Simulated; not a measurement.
# Mg5Dy7, RPBE: a self-consistent calculation at fixed positions

Program: an electronic-structure code (development build), plane waves with its own PAW datasets. The system is an isolated atom, molecule or cluster in a periodic box.

## Input

Lengths are in Å, energies in eV and positions fractional. Keys for the starting density, mixing and convergence are left out.

```yaml
crystal:
  lattice:
    - [16.895145, 0.0, 0.0]
    - [0.0, 16.895145, 0.0]
    - [0.0, 0.0, 16.895145]
  atoms:
    - { symbol: Mg, position: [0.5, 0.5, 0.5] }
    - { symbol: Dy, position: [0.609146457, 0.609146457, 0.390853543] }
    - { symbol: Dy, position: [0.609146457, 0.390853543, 0.609146457] }
    - { symbol: Dy, position: [0.609146457, 0.609146457, 0.609146457] }
    - { symbol: Dy, position: [0.609146457, 0.390853543, 0.390853543] }
    - { symbol: Dy, position: [0.390853543, 0.609146457, 0.390853543] }
    - { symbol: Dy, position: [0.390853543, 0.390853543, 0.609146457] }
    - { symbol: Mg, position: [0.281707085, 0.5, 0.5] }
    - { symbol: Dy, position: [0.390853543, 0.609146457, 0.609146457] }
    - { symbol: Mg, position: [0.5, 0.5, 0.718292915] }
    - { symbol: Mg, position: [0.5, 0.281707085, 0.5] }
    - { symbol: Mg, position: [0.5, 0.5, 0.281707085] }
kpoints:
  mp_grid: { grid: [1, 1, 1], shift: [0.0, 0.0, 0.0] }
magnetization:
  spin_polarized: false
scf:
  occupations: { method: gaussian, width: 0.0508 }
  lower_state_search: "off"
hamiltonian:
  pseudopotentials: { kind: paw }
  xc: rpbe
basis:
  ecutwfc: 420
```

## Result

- Free energy: -83911.0012 eV per cell, -6992.5834 eV per atom (its zero depends on the PAW datasets)
- Energy extrapolated to zero smearing: -83910.8547 eV per cell
- Valence electrons: 190
- k-points at the start of the run: 1
- Spin: not polarised

Electrons near each atom are the smooth valence density's integral over a sphere (radii in Å: Mg 1.40, Dy 1.40). The spheres may overlap, only waves up to 11 Å⁻¹ are summed, and the values aren't ionic charges.

| Atom | Electrons |
|---|---|
| Mg 1 | 9.01 |
| Dy 2 | 17.85 |
| Dy 3 | 17.86 |
| Dy 4 | 17.84 |
| Dy 5 | 17.85 |
| Dy 6 | 17.85 |
| Dy 7 | 17.86 |
| Mg 8 | 8.82 |
| Dy 9 | 17.86 |
| Mg 10 | 8.87 |
| Mg 11 | 8.82 |
| Mg 12 | 8.83 |

Long-wave Fourier components of the smooth valence density, as its integral over the cell times exp(-iG·r), in electrons:

| h k l | d, Å | Re | Im |
|---|---|---|---|
| 0 0 1 | 16.895 | -140 | 12.4 |
| 0 1 0 | 16.895 | -148 | 2.67 |
| 1 0 0 | 16.895 | -148 | 2.67 |
| 0 1 1 | 11.947 | 114 | -9.30 |
| 0 1 -1 | 11.947 | 98.2 | 9.61 |
| 1 0 1 | 11.947 | 114 | -9.30 |
| 1 0 -1 | 11.947 | 98.2 | 9.61 |
| 1 1 0 | 11.947 | 121 | 0.32 |
| 1 -1 0 | 11.947 | 106 | 0.00 |
| 1 1 1 | 9.754 | -96.1 | -2.05 |
| 1 1 -1 | 9.754 | -72.7 | -7.06 |
| 1 -1 1 | 9.754 | -72.7 | 11.9 |
| 1 -1 -1 | 9.754 | -72.7 | -11.9 |
| 0 0 2 | 8.448 | 37.1 | -18.1 |

This state isn't known to be the ground state.
